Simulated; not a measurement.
# IrLa2In8, r2SCAN: a self-consistent calculation at fixed positions

Program: an electronic-structure code (development build), plane waves with its own PAW datasets. The cell is a slab in vacuum. It was generated, and needn't be a real material.

## Input

Lengths are in Å, energies in eV and positions fractional. Keys for the starting density, mixing and convergence are left out.

```yaml
crystal:
  lattice:
    - [4.605859, 0.0, 0.0]
    - [0.70608, -12.385498, 0.0]
    - [0.0, 0.0, 15.063526]
  atoms:
    - { symbol: Ir, position: [0.9828, 0.507906, 0.230173] }
    - { symbol: La, position: [0.988409, 0.79925, 0.226457] }
    - { symbol: La, position: [0.996433, 0.179001, 0.241939] }
    - { symbol: In, position: [0.508821, 0.982294, 0.241035] }
    - { symbol: In, position: [0.987499, 0.980591, 0.080169] }
    - { symbol: In, position: [0.990964, 0.602236, 0.088356] }
    - { symbol: In, position: [0.502316, 0.601866, 0.237861] }
    - { symbol: In, position: [0.958796, 0.381867, 0.067051] }
    - { symbol: In, position: [0.502178, 0.362164, 0.226324] }
    - { symbol: In, position: [0.53414, 0.799161, 0.071675] }
    - { symbol: In, position: [0.521137, 0.172657, 0.091363] }
kpoints:
  mp_grid: { grid: [4, 2, 1], shift: [0.5, 0.5, 0.0] }
magnetization:
  spin_polarized: false
scf:
  occupations: { method: cold, width: 0.0102 }
  lower_state_search: "off"
hamiltonian:
  pseudopotentials: { kind: paw }
  xc: r2scan
basis:
  ecutwfc: 500
```

## Result

- Free energy: -69370.5110 eV per cell, -6306.4101 eV per atom (its zero depends on the PAW datasets)
- Energy extrapolated to zero smearing: -69370.5112 eV per cell
- Valence electrons: 143
- k-points at the start of the run: 4
- Spin: not polarised

Electrons near each atom are the smooth valence density's integral over a sphere (radii in Å: Ir 1.40, La 1.40, In 1.40). The spheres may overlap, only waves up to 11 Å⁻¹ are summed, and the values aren't ionic charges.

| Atom | Electrons |
|---|---|
| Ir 1 | 16.09 |
| La 2 | 8.23 |
| La 3 | 8.18 |
| In 4 | 11.50 |
| In 5 | 11.40 |
| In 6 | 11.61 |
| In 7 | 11.67 |
| In 8 | 11.37 |
| In 9 | 11.50 |
| In 10 | 11.38 |
| In 11 | 11.39 |

Long-wave Fourier components of the smooth valence density, as its integral over the cell times exp(-iG·r), in electrons:

| h k l | d, Å | Re | Im |
|---|---|---|---|
| 0 0 1 | 15.063 | 63.2 | -105 |
| 0 1 0 | 12.386 | -11.9 | 2.09 |
| 0 1 1 | 9.567 | 0.75 | 14.2 |
| 0 1 -1 | 9.567 | -1.33 | -10.9 |
| 0 0 2 | 7.532 | -36.1 | -63.1 |
| 0 1 2 | 6.435 | 15.2 | 2.71 |
| 0 1 -2 | 6.435 | 12.7 | -1.28 |
| 0 2 0 | 6.193 | 15.0 | 0.08 |
| 0 2 1 | 5.728 | -1.75 | -12.6 |
| 0 2 -1 | 5.728 | 2.89 | 17.7 |
| 0 0 3 | 5.021 | -14.9 | 5.82 |
| 0 2 2 | 4.783 | -15.2 | 2.76 |
| 0 2 -2 | 4.783 | -14.9 | 6.44 |
| 0 1 3 | 4.653 | 6.42 | -13.7 |

This state isn't known to be the ground state.
